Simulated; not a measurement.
# Ce2Pt4Al4, PBE: a self-consistent calculation at fixed positions

Program: an electronic-structure code (development build), plane waves with its own PAW datasets. The cell is a slab in vacuum. It was generated, and needn't be a real material.

## Input

Lengths are in Å, energies in eV and positions fractional. Keys for the starting density, mixing and convergence are left out.

```yaml
crystal:
  lattice:
    - [4.328081, 0.0, 0.0]
    - [0.118991, 9.766369, 0.0]
    - [0.0, 0.0, 12.443377]
  atoms:
    - { symbol: Ce, position: [0.330867, 0.761529, 0.09378] }
    - { symbol: Ce, position: [0.762625, 0.26907, 0.267713] }
    - { symbol: Pt, position: [0.198493, 0.101215, 0.082834] }
    - { symbol: Pt, position: [0.703491, 0.864837, 0.258393] }
    - { symbol: Pt, position: [0.260766, 0.530766, 0.264453] }
    - { symbol: Pt, position: [0.712357, 0.503859, 0.086316] }
    - { symbol: Al, position: [0.2919, 0.381559, 0.100874] }
    - { symbol: Al, position: [0.760111, 0.642669, 0.254841] }
    - { symbol: Al, position: [0.204363, 0.987108, 0.266707] }
    - { symbol: Al, position: [0.739336, 0.998588, 0.075006] }
kpoints:
  mp_grid: { grid: [4, 2, 1], shift: [0.0, 0.5, 0.0] }
magnetization:
  spin_polarized: false
scf:
  occupations: { method: fermi_dirac }
  lower_state_search: "off"
hamiltonian:
  pseudopotentials: { kind: paw }
  xc: pbe
basis:
  ecutwfc: 420
```

## Result

- Free energy: -65394.9115 eV per cell, -6539.4911 eV per atom (its zero depends on the PAW datasets)
- Energy extrapolated to zero smearing: -65394.5559 eV per cell
- Valence electrons: 108
- k-points at the start of the run: 4
- Spin: not polarised

Electrons near each atom are the smooth valence density's integral over a sphere (radii in Å: Ce 1.40, Pt 1.40, Al 1.40). The spheres may overlap, only waves up to 11 Å⁻¹ are summed, and the values aren't ionic charges.

| Atom | Electrons |
|---|---|
| Ce 1 | 9.38 |
| Ce 2 | 9.23 |
| Pt 3 | 17.08 |
| Pt 4 | 17.25 |
| Pt 5 | 17.07 |
| Pt 6 | 17.11 |
| Al 7 | 2.47 |
| Al 8 | 2.86 |
| Al 9 | 2.23 |
| Al 10 | 2.43 |

Long-wave Fourier components of the smooth valence density, as the integral over the cell of the density times exp(-iG·r), in electrons:

| h k l | d, Å | Re | Im |
|---|---|---|---|
| 0 0 1 | 12.443 | 40.0 | -78.2 |
| 0 1 0 | 9.766 | -7.68 | 7.00 |
| 0 1 1 | 7.683 | 7.34 | 5.80 |
| 0 1 -1 | 7.683 | -8.30 | -8.37 |
| 0 0 2 | 6.222 | -23.9 | -33.1 |
| 0 1 2 | 5.247 | 4.25 | -8.52 |
| 0 1 -2 | 5.247 | 5.87 | -9.62 |
| 0 2 0 | 4.883 | 18.5 | -2.40 |
| 0 2 1 | 4.546 | 14.4 | -22.0 |
| 0 2 -1 | 4.546 | 7.00 | 0.59 |
| 1 0 0 | 4.328 | -6.75 | 0.68 |
| 0 0 3 | 4.148 | 5.95 | -0.81 |
| 1 0 1 | 4.088 | 1.19 | 0.96 |
| 1 0 -1 | 4.088 | -5.00 | -10.0 |

This state isn't known to be the ground state. Spin polarisation was switched off, and a magnetic state may lie much lower.
